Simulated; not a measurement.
# Si3C2Y2, a composed functional: a self-consistent calculation at fixed positions

Program: an electronic-structure code (development build), plane waves with its own PAW datasets. The cell is a known structure type with other elements put in, then strained and with its atoms displaced. It was generated, and needn't be a real material.

## Input

Lengths are in Å, energies in eV and positions fractional. Keys for the starting density, mixing and convergence are left out.

```yaml
crystal:
  lattice:
    - [3.710817, -0.002215, -0.005425]
    - [1.859885, -7.49284, -0.015792]
    - [0.005785, -0.0069, -3.954981]
  atoms:
    - { symbol: Si, position: [0.981954, 0.989602, 0.047344] }
    - { symbol: C, position: [0.10611, 0.778169, 0.01666] }
    - { symbol: C, position: [0.932874, 0.208969, 0.943978] }
    - { symbol: Si, position: [0.219203, 0.539868, 0.980145] }
    - { symbol: Si, position: [0.791666, 0.441314, 0.983327] }
    - { symbol: "Y", position: [0.344194, 0.265547, 0.482976] }
    - { symbol: "Y", position: [0.606597, 0.730051, 0.508411] }
kpoints:
  mp_grid: { grid: [3, 2, 3], shift: [0, 0, 0] }
magnetization:
  spin_polarized: false
scf:
  occupations: { method: fermi_dirac, width: 0.1437 }
hamiltonian:
  pseudopotentials: { kind: paw }
  xc:
    exchange: pbe
    correlation: pbe
    exx: [{ coeff: 0.267, omega: 0.944 }, { coeff: 0.121 }]
basis:
  ecutwfc: 420
```

## Result

The hybrid ran on the mesh above. Its free energy and density were then corrected to a 5×3×5 mesh, by adding the change that a PBE run showed between the two meshes.

- Free energy: -10111.1330 eV per cell, -1444.4476 eV per atom (its zero depends on the PAW datasets)
- Valence electrons: 42
- k-points at the start of the run: 10
- Spin: not polarised

Electrons near each atom are the smooth valence density's integral over a sphere (radii in Å: Si 1.40, C 1.06, Y 1.40). The spheres may overlap, only waves up to 11 Å⁻¹ are summed, and the values aren't ionic charges.

| Atom | Electrons |
|---|---|
| Si 1 | 4.57 |
| C 2 | 4.20 |
| C 3 | 4.11 |
| Si 4 | 4.72 |
| Si 5 | 4.79 |
| Y 6 | 8.95 |
| Y 7 | 8.89 |

Long-wave Fourier components of the smooth valence density, as its integral over the cell times exp(-iG·r), in electrons:

| h k l | d, Å | Re | Im |
|---|---|---|---|
| 0 1 0 | 7.492 | -3.56 | -0.14 |
| 0 0 1 | 3.955 | -2.07 | 0.20 |
| 0 2 0 | 3.746 | -13.3 | -0.20 |
| 1 1 0 | 3.603 | -2.41 | -1.40 |
| 1 0 0 | 3.601 | -1.23 | -1.81 |
| 0 1 1 | 3.503 | 1.26 | -0.52 |
| 0 1 -1 | 3.493 | 0.63 | 0.78 |
| 1 2 0 | 2.980 | 5.96 | 1.92 |
| 1 -1 0 | 2.977 | 6.73 | 1.58 |
| 0 2 1 | 2.724 | 7.85 | -0.02 |
| 0 2 -1 | 2.715 | 6.36 | 0.60 |
| 1 1 1 | 2.668 | 10.7 | 1.36 |
| 1 0 1 | 2.665 | 9.62 | 0.94 |
| 1 0 -1 | 2.660 | 11.5 | 0.02 |

This state isn't known to be the ground state.
